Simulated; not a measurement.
# Cu3SbS4, PBE +U: a self-consistent calculation at fixed positions

Program: an electronic-structure code (development build), plane waves with its own PAW datasets. The cell is strained, with displaced atoms. It was generated, and needn't be a real material.

## Input

Lengths are in Å, energies in eV and positions fractional. Keys for the starting density, mixing and convergence are left out.

```yaml
crystal:
  lattice:
    - [-0.00849, 5.348528, 0.001918]
    - [5.360296, -0.00849, 0.002116]
    - [2.67379, 2.668104, -5.319479]
  atoms:
    - { symbol: Cu, position: [0.454765, 0.54234, 0.993432] }
    - { symbol: Cu, position: [0.745593, 0.235799, 0.5232] }
    - { symbol: Cu, position: [0.300272, 0.761417, 0.494931] }
    - { symbol: Sb, position: [0.004933, 0.987367, 0.011362] }
    - { symbol: S, position: [0.377935, 0.390839, 0.734924] }
    - { symbol: S, position: [0.570115, 0.142783, 0.273587] }
    - { symbol: S, position: [0.861906, 0.891989, 0.729279] }
    - { symbol: S, position: [0.157763, 0.570667, 0.263527] }
kpoints:
  mp_grid: { grid: [4, 4, 4], shift: [0.0, 0.5, 0.5] }
magnetization:
  spin_polarized: true
scf:
  occupations: { method: methfessel_paxton, width: 0.0455 }
hamiltonian:
  pseudopotentials: { kind: paw }
  xc: pbe
  hubbard:
    projectors: all-electron-ortho-atomic
    sites:
      - { species: Cu, l: d, u_eff: 3.15 }
      - { species: S, l: p, u_eff: 0.0 }
    v: [{ species: [Cu, S], l: [d, p], v: 0.4, r_cut: 2.273 }]
basis:
  ecutwfc: 420
```

## Result

- Free energy: -29967.4562 eV per cell, -3745.9320 eV per atom (its zero depends on the PAW datasets)
- Energy extrapolated to zero smearing: -29967.4559 eV per cell
- Valence electrons: 96
- k-points at the start of the run: 32
- Spin: collinear, with every site's spin moment under 0.01 μB

Electrons near each atom are the smooth valence density's integral over a sphere (radii in Å: Cu 1.40, Sb 1.40, S 1.32). The spheres may overlap, only waves up to 11 Å⁻¹ are summed, and the values aren't ionic charges.

| Atom | Electrons |
|---|---|
| Cu 1 | 19.22 |
| Cu 2 | 19.01 |
| Cu 3 | 19.03 |
| Sb 4 | 13.08 |
| S 5 | 5.57 |
| S 6 | 5.47 |
| S 7 | 5.54 |
| S 8 | 5.76 |

Long-wave Fourier components of the smooth valence density, as its integral over the cell times exp(-iG·r), in electrons:

| h k l | d, Å | Re | Im |
|---|---|---|---|
| 0 0 1 | 5.322 | -7.07 | 1.80 |
| 0 1 0 | 4.789 | -3.17 | 3.84 |
| 0 1 1 | 4.786 | -6.22 | 5.33 |
| 1 0 0 | 4.780 | -12.2 | -5.72 |
| 1 0 1 | 4.778 | -3.47 | -6.07 |
| 1 -1 0 | 3.792 | -6.84 | 13.3 |
| 1 1 1 | 3.780 | -4.73 | 6.91 |
| 1 -1 1 | 3.088 | 49.4 | 10.6 |
| 1 -1 -1 | 3.088 | 51.3 | -6.13 |
| 1 1 0 | 3.083 | 51.4 | 7.68 |
| 1 1 2 | 3.080 | 52.6 | -17.5 |
| 0 1 -1 | 2.959 | -9.51 | 4.78 |
| 1 0 -1 | 2.957 | 3.40 | -4.58 |
| 0 1 2 | 2.957 | -7.16 | 3.22 |

This state isn't known to be the ground state.
